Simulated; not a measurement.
# O2FeH4P2, PBE: a self-consistent calculation at fixed positions

Program: an electronic-structure code (development build), plane waves with its own PAW datasets. The cell is a known structure type with other elements put in, at an estimated volume. It was generated, and needn't be a real material.

## Input

Lengths are in Å, energies in eV and positions fractional. Keys for the starting density, mixing and convergence are left out.

```yaml
crystal:
  lattice:
    - [3.436335, 3.981408, 0.0]
    - [3.436335, -3.981408, 0.0]
    - [0.486737, 0.0, -3.377742]
  atoms:
    - { symbol: O, position: [0.2419, 0.7581, 0.0] }
    - { symbol: O, position: [0.7581, 0.2419, 0.0] }
    - { symbol: Fe, position: [0.0, 0.0, 0.0] }
    - { symbol: H, position: [0.3866, 0.7704, 0.8558] }
    - { symbol: H, position: [0.2296, 0.6134, 0.1442] }
    - { symbol: H, position: [0.6134, 0.2296, 0.1442] }
    - { symbol: H, position: [0.7704, 0.3866, 0.8558] }
    - { symbol: P, position: [0.2381, 0.2381, 0.4396] }
    - { symbol: P, position: [0.7619, 0.7619, 0.5604] }
kpoints:
  mp_grid: { grid: [4, 4, 5], shift: [0.5, 0.5, 0.5] }
magnetization:
  spin_polarized: false
scf:
  occupations: { method: methfessel_paxton, width: 0.2804 }
  lower_state_search: "off"
hamiltonian:
  pseudopotentials: { kind: paw }
  xc: pbe
basis:
  ecutwfc: 420
```

## Result

- Free energy: -7185.3102 eV per cell, -798.3678 eV per atom (its zero depends on the PAW datasets)
- Energy extrapolated to zero smearing: -7185.3131 eV per cell
- Valence electrons: 42
- k-points at the start of the run: 26
- Spin: not polarised

Electrons near each atom are the smooth valence density's integral over a sphere (radii in Å: O 0.95, Fe 1.40, H 0.66, P 1.39). The spheres may overlap, only waves up to 11 Å⁻¹ are summed, and the values aren't ionic charges.

| Atom | Electrons |
|---|---|
| O 1 | 6.25 |
| O 2 | 6.25 |
| Fe 3 | 16.29 |
| H 4 | 1.41 |
| H 5 | 1.41 |
| H 6 | 1.41 |
| H 7 | 1.41 |
| P 8 | 4.29 |
| P 9 | 4.29 |

Long-wave Fourier components of the smooth valence density, as its integral over the cell times exp(-iG·r), in electrons:

| h k l | d, Å | Re | Im |
|---|---|---|---|
| 0 1 0 | 5.172 | 14.2 | 0.00 |
| 1 0 0 | 5.172 | 14.2 | 0.00 |
| 1 -1 0 | 3.981 | 6.42 | 0.00 |
| 1 1 0 | 3.401 | 18.6 | 0.00 |
| 0 0 1 | 3.378 | 19.0 | 0.00 |
| 0 1 1 | 2.980 | 9.60 | 0.00 |
| 1 0 1 | 2.980 | 9.60 | 0.00 |
| 0 1 -1 | 2.697 | 11.7 | 0.00 |
| 1 0 -1 | 2.697 | 11.7 | 0.00 |
| 1 1 1 | 2.588 | 22.1 | 0.00 |
| 0 2 0 | 2.586 | -0.76 | 0.00 |
| 2 0 0 | 2.586 | -0.76 | 0.00 |
| 1 -1 1 | 2.576 | -0.67 | 0.00 |
| 1 -1 -1 | 2.576 | -0.67 | 0.00 |

This state isn't known to be the ground state.
